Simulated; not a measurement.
# Hg4Br4S4Ni4, a composed functional: a self-consistent calculation at fixed positions

Program: an electronic-structure code (development build), plane waves with its own PAW datasets. The cell is a known structure type with other elements put in, then strained and with its atoms displaced. It was generated, and needn't be a real material.

## Input

Lengths are in Å, energies in eV and positions fractional. Keys for the starting density, mixing and convergence are left out.

```yaml
crystal:
  lattice:
    - [9.800225, 0.037323, 0.007116]
    - [0.034246, 8.965472, -0.0062]
    - [0.002942, -0.002793, 4.046076]
  atoms:
    - { symbol: Hg, position: [0.246208, 0.218508, 0.577456] }
    - { symbol: Hg, position: [0.757026, 0.784442, 0.454911] }
    - { symbol: Br, position: [0.248094, 0.986652, 0.03598] }
    - { symbol: Br, position: [0.768158, 0.016479, 0.003064] }
    - { symbol: Hg, position: [0.475429, 0.512125, 0.502536] }
    - { symbol: Hg, position: [0.988006, 0.494196, 0.45724] }
    - { symbol: S, position: [0.477875, 0.280995, 0.477139] }
    - { symbol: S, position: [0.522782, 0.768873, 0.535825] }
    - { symbol: S, position: [0.977993, 0.746341, 0.452632] }
    - { symbol: S, position: [0.003502, 0.227702, 0.481818] }
    - { symbol: Br, position: [0.23703, 0.533919, 0.002917] }
    - { symbol: Br, position: [0.731359, 0.440406, 0.94723] }
    - { symbol: Ni, position: [0.578573, 0.174667, 0.052586] }
    - { symbol: Ni, position: [0.425022, 0.805574, 0.959036] }
    - { symbol: Ni, position: [0.050523, 0.812054, 0.003891] }
    - { symbol: Ni, position: [0.927826, 0.172712, 0.925302] }
kpoints:
  mp_grid: { grid: [2, 2, 5], shift: [0.5, 0.5, 0.0] }
magnetization:
  spin_polarized: false
scf:
  occupations: { method: fermi_dirac }
  lower_state_search: "off"
hamiltonian:
  pseudopotentials: { kind: paw }
  xc: { exchange: { rpbe: 0.78, pbe: 0.22 }, correlation: pbe }
basis:
  ecutwfc: 420
```

## Result

- Free energy: -93443.3117 eV per cell, -5840.2070 eV per atom (its zero depends on the PAW datasets)
- Energy extrapolated to zero smearing: -93443.0376 eV per cell
- Valence electrons: 204
- k-points at the start of the run: 10
- Spin: not polarised

Electrons near each atom are the smooth valence density's integral over a sphere (radii in Å: Hg 1.40, Br 1.40, S 1.32, Ni 1.38). The spheres may overlap, only waves up to 11 Å⁻¹ are summed, and the values aren't ionic charges.

| Atom | Electrons |
|---|---|
| Hg 1 | 18.66 |
| Hg 2 | 18.86 |
| Br 3 | 6.16 |
| Br 4 | 6.37 |
| Hg 5 | 18.93 |
| Hg 6 | 18.70 |
| S 7 | 5.82 |
| S 8 | 5.77 |
| S 9 | 5.91 |
| S 10 | 5.69 |
| Br 11 | 6.06 |
| Br 12 | 6.04 |
| Ni 13 | 17.39 |
| Ni 14 | 17.70 |
| Ni 15 | 17.61 |
| Ni 16 | 17.99 |

Long-wave Fourier components of the smooth valence density, as its integral over the cell times exp(-iG·r), in electrons:

| h k l | d, Å | Re | Im |
|---|---|---|---|
| 1 0 0 | 9.800 | 3.44 | 1.65 |
| 0 1 0 | 8.965 | -0.63 | 1.21 |
| 1 1 0 | 6.640 | -3.62 | 3.64 |
| 1 -1 0 | 6.590 | 9.93 | 5.47 |
| 2 0 0 | 4.900 | 37.3 | 10.8 |
| 0 2 0 | 4.483 | -37.5 | -2.93 |
| 2 1 0 | 4.314 | -25.9 | 1.44 |
| 2 -1 0 | 4.286 | -14.8 | -9.49 |
| 1 2 0 | 4.088 | 3.21 | -1.24 |
| 1 -2 0 | 4.065 | -3.69 | -1.91 |
| 0 0 1 | 4.046 | 2.29 | 3.61 |
| 1 0 1 | 3.742 | 10.6 | 1.45 |
| 1 0 -1 | 3.738 | -9.14 | 0.27 |
| 0 1 -1 | 3.690 | 37.2 | -3.30 |

This state isn't known to be the ground state.
